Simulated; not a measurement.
# KCdN3Bi6, a composed functional: a self-consistent calculation at fixed positions

Program: an electronic-structure code (development build), plane waves with its own PAW datasets. The cell is disordered. It was generated, and needn't be a real material.

## Input

Lengths are in Å, energies in eV and positions fractional. Keys for the starting density, mixing and convergence are left out.

```yaml
crystal:
  lattice:
    - [6.707471, -0.008523, 1.565231]
    - [0.09591, 5.016808, -0.376024]
    - [0.775687, 0.24086, 9.923745]
  atoms:
    - { symbol: K, position: [0.286676, 0.446014, 0.174699] }
    - { symbol: Cd, position: [0.336112, 0.977803, 0.553495] }
    - { symbol: "N", position: [0.07218, 0.917571, 0.851913] }
    - { symbol: "N", position: [0.933919, 0.125786, 0.101218] }
    - { symbol: "N", position: [0.350967, 0.666479, 0.780987] }
    - { symbol: Bi, position: [0.773768, 0.64648, 0.194779] }
    - { symbol: Bi, position: [0.62322, 0.467352, 0.516391] }
    - { symbol: Bi, position: [0.958138, 0.979263, 0.399604] }
    - { symbol: Bi, position: [0.597115, 0.924206, 0.941593] }
    - { symbol: Bi, position: [0.065169, 0.487639, 0.556774] }
    - { symbol: Bi, position: [0.913076, 0.416684, 0.88139] }
kpoints:
  mp_grid: { grid: [3, 4, 2], shift: [0.0, 0.0, 0.0] }
magnetization:
  spin_polarized: false
scf:
  occupations: { method: fermi_dirac, width: 0.029 }
  lower_state_search: "off"
hamiltonian:
  pseudopotentials: { kind: paw }
  xc: { exchange: { b88: 0.18, rpbe: 0.82 }, correlation: lda }
basis:
  ecutwfc: 420
```

## Result

- Free energy: -86140.4115 eV per cell, -7830.9465 eV per atom (its zero depends on the PAW datasets)
- Energy extrapolated to zero smearing: -86140.3991 eV per cell
- Valence electrons: 134
- k-points at the start of the run: 14
- Spin: not polarised

Electrons near each atom are the smooth valence density's integral over a sphere (radii in Å: K 1.40, Cd 1.40, N 1.02, Bi 1.40). The spheres may overlap, only waves up to 11 Å⁻¹ are summed, and the values aren't ionic charges.

| Atom | Electrons |
|---|---|
| K 1 | 7.85 |
| Cd 2 | 18.64 |
| N 3 | 4.28 |
| N 4 | 4.34 |
| N 5 | 4.28 |
| Bi 6 | 12.78 |
| Bi 7 | 12.78 |
| Bi 8 | 12.85 |
| Bi 9 | 12.72 |
| Bi 10 | 12.88 |
| Bi 11 | 12.68 |

Long-wave Fourier components of the smooth valence density, as its integral over the cell times exp(-iG·r), in electrons:

| h k l | d, Å | Re | Im |
|---|---|---|---|
| 0 0 1 | 9.478 | -16.6 | 4.14 |
| 1 0 0 | 6.564 | 11.9 | 6.90 |
| 1 0 1 | 6.375 | 13.0 | 14.2 |
| 0 1 0 | 5.025 | -2.97 | 9.91 |
| 1 0 -1 | 4.764 | -10.6 | 23.6 |
| 0 0 2 | 4.739 | 28.7 | -1.69 |
| 1 0 2 | 4.552 | -23.6 | 11.6 |
| 0 1 -1 | 4.537 | -3.63 | -0.09 |
| 0 1 1 | 4.348 | -0.55 | 3.75 |
| 1 1 0 | 4.021 | -10.5 | -20.8 |
| 1 -1 1 | 3.984 | -1.54 | -6.21 |
| 1 -1 0 | 3.960 | -5.28 | -3.64 |
| 1 1 1 | 3.910 | 0.99 | 4.51 |
| 0 1 -2 | 3.540 | 14.5 | -19.3 |

This state isn't known to be the ground state.
